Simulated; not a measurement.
# Y2Ir4ZnF6Sn, a composed functional: a self-consistent calculation at fixed positions

Program: an electronic-structure code (development build), plane waves with its own PAW datasets. The cell is a stack of two films. It was generated, and needn't be a real material.

## Input

Lengths are in Å, energies in eV and positions fractional. Keys for the starting density, mixing and convergence are left out.

```yaml
crystal:
  lattice:
    - [5.118236, 0.091169, -0.073653]
    - [2.477362, -4.648688, 0.01319]
    - [-0.128216, -0.097094, 9.227545]
  atoms:
    - { symbol: "Y", position: [0.4667, 0.590819, 0.082297] }
    - { symbol: "Y", position: [0.825321, 0.9203, 0.207641] }
    - { symbol: Ir, position: [0.309156, 0.435489, 0.384353] }
    - { symbol: Ir, position: [0.792458, 0.430244, 0.380893] }
    - { symbol: Ir, position: [0.330115, 0.933451, 0.384629] }
    - { symbol: Ir, position: [0.142975, 0.248718, 0.143288] }
    - { symbol: Zn, position: [0.998676, 0.226942, 0.864108] }
    - { symbol: F, position: [0.499622, 0.830911, 0.614627] }
    - { symbol: F, position: [0.953646, 0.872892, 0.714606] }
    - { symbol: F, position: [0.506472, 0.990248, 0.90499] }
    - { symbol: F, position: [0.10965, 0.342754, 0.63161] }
    - { symbol: F, position: [0.65723, 0.276812, 0.524095] }
    - { symbol: F, position: [0.473245, 0.453626, 0.829873] }
    - { symbol: Sn, position: [0.306493, 0.587959, 0.622354] }
kpoints:
  mp_grid: { grid: [4, 4, 2], shift: [0.0, 0.0, 0.0] }
magnetization:
  spin_polarized: false
scf:
  occupations: { method: cold, width: 0.1019 }
  lower_state_search: "off"
hamiltonian:
  pseudopotentials: { kind: paw }
  xc: { exchange: { rpw86: 0.76, pbe: 0.24 }, correlation: pbe }
basis:
  ecutwfc: 420
```

## Result

- Free energy: -70011.9928 eV per cell, -5000.8566 eV per atom (its zero depends on the PAW datasets)
- Energy extrapolated to zero smearing: -70011.9954 eV per cell
- Valence electrons: 158
- k-points at the start of the run: 20
- Spin: not polarised

Electrons near each atom are the smooth valence density's integral over a sphere (radii in Å: Y 1.40, Ir 1.40, Zn 1.40, F 0.96, Sn 1.40). The spheres may overlap, only waves up to 11 Å⁻¹ are summed, and the values aren't ionic charges.

| Atom | Electrons |
|---|---|
| Y 1 | 8.84 |
| Y 2 | 8.93 |
| Ir 3 | 16.51 |
| Ir 4 | 16.37 |
| Ir 5 | 16.05 |
| Ir 6 | 15.93 |
| Zn 7 | 10.87 |
| F 8 | 6.73 |
| F 9 | 6.70 |
| F 10 | 6.60 |
| F 11 | 6.73 |
| F 12 | 6.91 |
| F 13 | 6.71 |
| Sn 14 | 13.07 |

Long-wave Fourier components of the smooth valence density, as its integral over the cell times exp(-iG·r), in electrons:

| h k l | d, Å | Re | Im |
|---|---|---|---|
| 0 0 1 | 9.223 | -25.2 | -14.4 |
| 0 1 0 | 4.691 | -16.1 | -18.2 |
| 0 0 2 | 4.612 | -3.42 | 9.95 |
| 1 0 0 | 4.558 | -8.21 | -24.1 |
| 1 1 0 | 4.426 | 5.47 | -16.3 |
| 0 1 1 | 4.216 | 7.76 | -4.51 |
| 0 1 -1 | 4.147 | 20.9 | -8.19 |
| 1 0 -1 | 4.143 | 11.4 | 6.59 |
| 1 0 1 | 4.031 | 7.53 | 5.82 |
| 1 1 -1 | 4.013 | 1.40 | -13.2 |
| 1 1 1 | 3.968 | -17.1 | 4.86 |
| 0 1 2 | 3.323 | 5.44 | -4.33 |
| 1 0 -2 | 3.299 | -9.84 | 6.71 |
| 0 1 -2 | 3.256 | -19.1 | -4.41 |

This state isn't known to be the ground state.
